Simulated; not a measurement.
# Gd2K2S4, PBE: a self-consistent calculation at fixed positions

Program: an electronic-structure code (development build), plane waves with its own PAW datasets. The cell is disordered. It was generated, and needn't be a real material.

## Input

Lengths are in Å, energies in eV and positions fractional. Keys for the starting density, mixing and convergence are left out.

```yaml
crystal:
  lattice:
    - [5.861614, 0.96193, -0.681231]
    - [0.88709, 5.116548, -0.076453]
    - [-0.260379, 0.184947, 7.061956]
  atoms:
    - { symbol: Gd, position: [0.147257, 0.808666, 0.342213] }
    - { symbol: Gd, position: [0.752728, 0.473511, 0.373917] }
    - { symbol: K, position: [0.747753, 0.576874, 0.85386] }
    - { symbol: K, position: [0.283096, 0.217691, 0.689219] }
    - { symbol: S, position: [0.144367, 0.778407, 0.838459] }
    - { symbol: S, position: [0.778695, 0.029396, 0.623831] }
    - { symbol: S, position: [0.59936, 0.031308, 0.259744] }
    - { symbol: S, position: [0.423387, 0.411653, 0.054728] }
kpoints:
  mp_grid: { grid: [3, 4, 3], shift: [0.5, 0.5, 0.0] }
magnetization:
  spin_polarized: false
scf:
  occupations: { method: fermi_dirac }
  lower_state_search: "off"
hamiltonian:
  pseudopotentials: { kind: paw }
  xc: pbe
basis:
  ecutwfc: 420
```

## Result

- Free energy: -25338.9245 eV per cell, -3167.3656 eV per atom (its zero depends on the PAW datasets)
- Energy extrapolated to zero smearing: -25338.0709 eV per cell
- Valence electrons: 78
- k-points at the start of the run: 18
- Spin: not polarised

Electrons near each atom are the smooth valence density's integral over a sphere (radii in Å: Gd 1.40, K 1.40, S 1.32). The spheres may overlap, only waves up to 11 Å⁻¹ are summed, and the values aren't ionic charges.

| Atom | Electrons |
|---|---|
| Gd 1 | 15.82 |
| Gd 2 | 15.95 |
| K 3 | 7.92 |
| K 4 | 7.96 |
| S 5 | 5.29 |
| S 6 | 5.31 |
| S 7 | 5.34 |
| S 8 | 5.36 |

Long-wave Fourier components of the smooth valence density, as its integral over the cell times exp(-iG·r), in electrons:

| h k l | d, Å | Re | Im |
|---|---|---|---|
| 0 0 1 | 6.983 | -14.4 | -9.98 |
| 1 0 0 | 5.580 | 3.26 | 4.66 |
| 0 1 0 | 4.899 | -7.85 | 7.64 |
| 1 0 -1 | 4.734 | -10.1 | -3.20 |
| 1 1 0 | 4.495 | 10.1 | -2.98 |
| 0 1 1 | 4.121 | 4.65 | 2.31 |
| 1 0 1 | 4.061 | -3.39 | -4.73 |
| 1 1 -1 | 3.913 | -2.77 | 18.6 |
| 0 1 -1 | 3.909 | -10.7 | -2.91 |
| 1 1 1 | 3.658 | -6.45 | -8.77 |
| 0 0 2 | 3.491 | -12.7 | 22.5 |
| 1 -1 0 | 3.193 | -2.06 | -25.4 |
| 1 0 -2 | 3.192 | 5.61 | -5.37 |
| 1 -1 -1 | 3.053 | 14.6 | -5.19 |

This state isn't known to be the ground state.
